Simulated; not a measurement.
# Li4Cr2F4, BLYP: a self-consistent calculation at fixed positions

Program: an electronic-structure code (development build), plane waves with its own PAW datasets. The cell is a known structure type with other elements put in, at an estimated volume. It was generated, and needn't be a real material.

## Input

Lengths are in Å, energies in eV and positions fractional. Keys for the starting density, mixing and convergence are left out.

```yaml
crystal:
  lattice:
    - [0.0, 2.93654402, 0.0]
    - [3.75589076, 0.0, 0.0]
    - [3.75588977, 2.93654402, -9.63466154]
  atoms:
    - { symbol: Li, position: [0.2869, 0.7869, 0.2131] }
    - { symbol: Li, position: [0.2869, 0.7869, 0.7131] }
    - { symbol: Li, position: [0.7131, 0.2131, 0.2869] }
    - { symbol: Li, position: [0.7131, 0.2131, 0.7869] }
    - { symbol: Cr, position: [0.0, 0.5, 0.0] }
    - { symbol: Cr, position: [0.0, 0.5, 0.5] }
    - { symbol: F, position: [0.3578, 0.3578, 0.1422] }
    - { symbol: F, position: [0.3578, 0.3578, 0.6422] }
    - { symbol: F, position: [0.6422, 0.6422, 0.3578] }
    - { symbol: F, position: [0.6422, 0.6422, 0.8578] }
  symmetry: { detect: false, time_reversal: true }
kpoints:
  mp_grid: { grid: [6, 5, 2], shift: [0.0, 0.5, 0.0] }
magnetization:
  spin_polarized: true
scf:
  occupations: { method: fermi_dirac }
  lower_state_search: "off"
hamiltonian:
  pseudopotentials: { kind: paw }
  xc: blyp
basis:
  ecutwfc: 420
```

## Result

- Free energy: -10833.6394 eV per cell, -1083.3639 eV per atom (its zero depends on the PAW datasets)
- Energy extrapolated to zero smearing: -10833.5460 eV per cell
- Valence electrons: 68
- k-points at the start of the run: 32
- Spin: collinear
- Total spin moment of the cell: about 0.0 μB

Electrons near each atom are the smooth valence density's integral over a sphere (radii in Å: Li 1.40, Cr 1.40, F 0.96). The spheres may overlap, only waves up to 11 Å⁻¹ are summed, and the values aren't ionic charges. The spin moments are the program's own, from other spheres that don't overlap.

| Atom | Electrons | Spin moment, μB |
|---|---|---|
| Li 1 | 3.38 | 0.01 |
| Li 2 | 3.38 | -0.01 |
| Li 3 | 3.38 | -0.01 |
| Li 4 | 3.38 | 0.01 |
| Cr 5 | 13.60 | -2.97 |
| Cr 6 | 13.60 | 2.97 |
| F 7 | 6.80 | -0.05 |
| F 8 | 6.80 | 0.05 |
| F 9 | 6.80 | 0.05 |
| F 10 | 6.80 | -0.05 |

Long-wave Fourier components of the smooth valence density, as its integral over the cell times exp(-iG·r), in electrons:

| h k l | d, Å | Re | Im |
|---|---|---|---|
| 0 0 2 | 4.817 | 10.1 | 0.00 |
| 0 1 0 | 3.499 | -32.8 | 0.00 |
| 0 1 2 | 3.499 | -32.8 | 0.00 |
| 1 0 0 | 2.809 | 3.70 | 0.00 |
| 1 0 2 | 2.809 | 3.70 | 0.00 |
| 0 1 -2 | 2.441 | -3.24 | 0.00 |
| 0 1 4 | 2.441 | -3.23 | 0.00 |
| 0 0 4 | 2.409 | 2.98 | 0.00 |
| 1 1 2 | 2.313 | -3.56 | 0.00 |
| 1 -1 0 | 2.313 | -3.56 | 0.00 |
| 1 0 4 | 2.167 | 34.5 | 0.00 |
| 1 0 -2 | 2.167 | 34.5 | 0.00 |
| 1 1 0 | 2.085 | -12.3 | 0.00 |
| 1 -1 2 | 2.085 | -12.3 | 0.00 |

This state isn't known to be the ground state.
